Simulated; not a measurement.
# PtCoF6, r2SCAN: a self-consistent calculation at fixed positions

Program: an electronic-structure code (development build), plane waves with its own PAW datasets. The cell is strained, with displaced atoms. It was generated, and needn't be a real material.

## Input

Lengths are in Å, energies in eV and positions fractional. Keys for the starting density, mixing and convergence are left out.

```yaml
crystal:
  lattice:
    - [5.161623, -0.012836, -0.034181]
    - [-2.591928, 4.428681, 0.050934]
    - [-0.024058, -2.912193, 4.421155]
  atoms:
    - { symbol: Pt, position: [0.971292, 0.954556, 0.999072] }
    - { symbol: Co, position: [0.493632, 0.995211, 0.446089] }
    - { symbol: F, position: [0.241682, 0.870075, 0.755653] }
    - { symbol: F, position: [0.856529, 0.114057, 0.787631] }
    - { symbol: F, position: [0.645312, 0.521624, 0.755947] }
    - { symbol: F, position: [0.729919, 0.063228, 0.203142] }
    - { symbol: F, position: [0.110212, 0.866828, 0.244057] }
    - { symbol: F, position: [0.356877, 0.455132, 0.218238] }
kpoints:
  mp_grid: { grid: [4, 5, 4], shift: [0.0, 0.0, 0.5] }
magnetization:
  spin_polarized: false
scf:
  occupations: { method: fermi_dirac }
  lower_state_search: "off"
hamiltonian:
  pseudopotentials: { kind: paw }
  xc: r2scan
basis:
  ecutwfc: 500
```

## Result

- Free energy: -22519.6835 eV per cell, -2814.9604 eV per atom (its zero depends on the PAW datasets)
- Energy extrapolated to zero smearing: -22519.5894 eV per cell
- Valence electrons: 77
- k-points at the start of the run: 40
- Spin: not polarised

Electrons near each atom are the smooth valence density's integral over a sphere (radii in Å: Pt 1.40, Co 1.39, F 0.96). The spheres may overlap, only waves up to 11 Å⁻¹ are summed, and the values aren't ionic charges.

| Atom | Electrons |
|---|---|
| Pt 1 | 18.61 |
| Co 2 | 16.68 |
| F 3 | 6.72 |
| F 4 | 6.77 |
| F 5 | 6.94 |
| F 6 | 6.91 |
| F 7 | 6.87 |
| F 8 | 6.74 |

Long-wave Fourier components of the smooth valence density, as the integral over the cell of the density times exp(-iG·r), in electrons:

| h k l | d, Å | Re | Im |
|---|---|---|---|
| 0 0 1 | 4.443 | 5.40 | -4.40 |
| 1 -1 0 | 4.261 | 1.21 | -1.37 |
| 1 0 0 | 4.215 | -0.51 | 2.65 |
| 0 1 -1 | 4.177 | 1.76 | 7.28 |
| 0 1 0 | 3.712 | 31.7 | 5.56 |
| 1 0 -1 | 3.706 | 31.0 | -0.23 |
| 1 -1 1 | 3.677 | 30.0 | 4.08 |
| 1 -1 -1 | 2.697 | 16.3 | -0.28 |
| 1 0 1 | 2.662 | 14.9 | 7.57 |
| 0 1 -2 | 2.641 | 13.7 | -7.40 |
| 2 -1 0 | 2.581 | 6.19 | 0.40 |
| 1 -2 1 | 2.565 | 7.25 | 1.20 |
| 1 1 -1 | 2.554 | 5.08 | 0.27 |
| 0 1 1 | 2.299 | -1.73 | -3.68 |

This state isn't known to be the ground state. Spin polarisation was switched off, and a magnetic state may lie much lower.
